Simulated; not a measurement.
# Ba2CuMoO6, a composed functional: a self-consistent calculation at fixed positions

Program: an electronic-structure code (development build), plane waves with its own PAW datasets. The cell is a known structure type with other elements put in, at an estimated volume. It was generated, and needn't be a real material.

## Input

Lengths are in Å, energies in eV and positions fractional. Keys for the starting density, mixing and convergence are left out.

```yaml
crystal:
  lattice:
    - [0.0, 5.611329, 0.0]
    - [5.611329, 0.0, 0.0]
    - [2.805664, 2.805664, -4.354725]
  atoms:
    - { symbol: Ba, position: [0.75, 0.25, 0.5] }
    - { symbol: Ba, position: [0.25, 0.75, 0.5] }
    - { symbol: Cu, position: [0.0, 0.0, 0.0] }
    - { symbol: Mo, position: [0.5, 0.5, 0.0] }
    - { symbol: O, position: [0.238, 0.272, 0.0] }
    - { symbol: O, position: [0.272, 0.762, 0.0] }
    - { symbol: O, position: [0.762, 0.728, 0.0] }
    - { symbol: O, position: [0.728, 0.238, 0.0] }
    - { symbol: O, position: [0.28, 0.28, 0.44] }
    - { symbol: O, position: [0.72, 0.72, 0.56] }
kpoints:
  mp_grid: { grid: [4, 4, 4], shift: [0.0, 0.0, 0.5] }
magnetization:
  spin_polarized: false
scf:
  occupations: { method: fermi_dirac }
  lower_state_search: "off"
hamiltonian:
  pseudopotentials: { kind: paw }
  xc: { exchange: { slater: 0.79, rpw86: 0.21 }, correlation: pbe }
basis:
  ecutwfc: 420
```

## Result

- Free energy: -26266.2462 eV per cell, -2626.6246 eV per atom (its zero depends on the PAW datasets)
- Energy extrapolated to zero smearing: -26266.1865 eV per cell
- Valence electrons: 89
- k-points at the start of the run: 12
- Spin: not polarised

Electrons near each atom are the smooth valence density's integral over a sphere (radii in Å: Ba 1.40, Cu 1.40, Mo 1.40, O 0.95). The spheres may overlap, only waves up to 11 Å⁻¹ are summed, and the values aren't ionic charges.

| Atom | Electrons |
|---|---|
| Ba 1 | 7.36 |
| Ba 2 | 7.36 |
| Cu 3 | 18.68 |
| Mo 4 | 13.64 |
| O 5 | 5.62 |
| O 6 | 5.62 |
| O 7 | 5.62 |
| O 8 | 5.62 |
| O 9 | 5.63 |
| O 10 | 5.63 |

Long-wave Fourier components of the smooth valence density, as its integral over the cell times exp(-iG·r), in electrons:

| h k l | d, Å | Re | Im |
|---|---|---|---|
| 0 1 0 | 4.717 | 3.58 | 0.00 |
| 1 0 0 | 4.717 | 3.58 | 0.00 |
| 0 1 1 | 4.717 | 3.58 | 0.00 |
| 1 0 1 | 4.717 | 3.58 | 0.00 |
| 0 0 1 | 4.355 | 26.2 | 0.00 |
| 1 1 1 | 3.968 | 25.1 | 0.00 |
| 1 -1 0 | 3.968 | 25.1 | 0.00 |
| 1 1 0 | 2.933 | 19.7 | 0.00 |
| 1 1 2 | 2.933 | 19.7 | 0.00 |
| 1 -1 1 | 2.933 | 19.7 | 0.00 |
| 1 -1 -1 | 2.933 | 19.7 | 0.00 |
| 0 2 1 | 2.806 | 18.9 | 0.00 |
| 2 0 1 | 2.806 | 18.9 | 0.00 |
| 0 1 2 | 2.579 | 10.9 | 0.00 |

This state isn't known to be the ground state.
